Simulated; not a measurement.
# SnCaF4Li2, a composed functional: a self-consistent calculation at fixed positions

Program: an electronic-structure code (development build), plane waves with its own PAW datasets. The cell is a known structure type with other elements put in, at an estimated volume. It was generated, and needn't be a real material.

## Input

Lengths are in Å, energies in eV and positions fractional. Keys for the starting density, mixing and convergence are left out.

```yaml
crystal:
  lattice:
    - [-2.743357, 2.743357, 3.525543]
    - [2.743357, -2.743357, 3.525543]
    - [2.743357, 2.743357, -3.525543]
  atoms:
    - { symbol: Sn, position: [0.0, 0.0, 0.0] }
    - { symbol: Ca, position: [0.5, 0.5, 0.0] }
    - { symbol: F, position: [0.331, 0.331, 0.378] }
    - { symbol: F, position: [0.669, 0.047, 0.0] }
    - { symbol: F, position: [0.953, 0.953, 0.622] }
    - { symbol: F, position: [0.047, 0.669, 0.0] }
    - { symbol: Li, position: [0.75, 0.25, 0.5] }
    - { symbol: Li, position: [0.25, 0.75, 0.5] }
kpoints:
  mp_grid: { grid: [4, 4, 5], shift: [0.5, 0.5, 0.0] }
magnetization:
  spin_polarized: false
scf:
  occupations: { method: methfessel_paxton, width: 0.1442 }
  lower_state_search: "off"
hamiltonian:
  pseudopotentials: { kind: paw }
  xc: { exchange: { b88: 0.8, pbe: 0.2 }, correlation: lyp }
basis:
  ecutwfc: 420
```

## Result

- Free energy: -11506.8053 eV per cell, -1438.3507 eV per atom (its zero depends on the PAW datasets)
- Energy extrapolated to zero smearing: -11506.8056 eV per cell
- Valence electrons: 58
- k-points at the start of the run: 26
- Spin: not polarised

Electrons near each atom are the smooth valence density's integral over a sphere (radii in Å: Sn 1.40, Ca 1.40, F 0.96, Li 1.40). The spheres may overlap, only waves up to 11 Å⁻¹ are summed, and the values aren't ionic charges.

| Atom | Electrons |
|---|---|
| Sn 1 | 14.38 |
| Ca 2 | 8.49 |
| F 3 | 6.86 |
| F 4 | 6.86 |
| F 5 | 6.86 |
| F 6 | 6.86 |
| Li 7 | 2.91 |
| Li 8 | 2.91 |

Long-wave Fourier components of the smooth valence density, as its integral over the cell times exp(-iG·r), in electrons:

| h k l | d, Å | Re | Im |
|---|---|---|---|
| 0 1 0 | 4.330 | 8.96 | 0.00 |
| 0 1 -1 | 4.330 | 8.97 | 0.00 |
| 1 0 0 | 4.330 | 8.96 | 0.00 |
| 1 0 -1 | 4.330 | 8.97 | 0.00 |
| 0 0 1 | 3.880 | 15.5 | 0.00 |
| 1 -1 0 | 3.880 | 15.5 | 0.00 |
| 1 1 -1 | 3.526 | 6.76 | 0.00 |
| 1 -1 1 | 2.743 | 1.30 | 0.00 |
| 1 -1 -1 | 2.743 | 1.30 | 0.00 |
| 0 2 -1 | 2.609 | 14.9 | -16.9 |
| 1 1 0 | 2.609 | 14.9 | 16.9 |
| 1 1 -2 | 2.609 | 14.9 | 16.9 |
| 2 0 -1 | 2.609 | 14.9 | -16.9 |
| 0 1 1 | 2.317 | -1.14 | 9.24 |

This state isn't known to be the ground state.
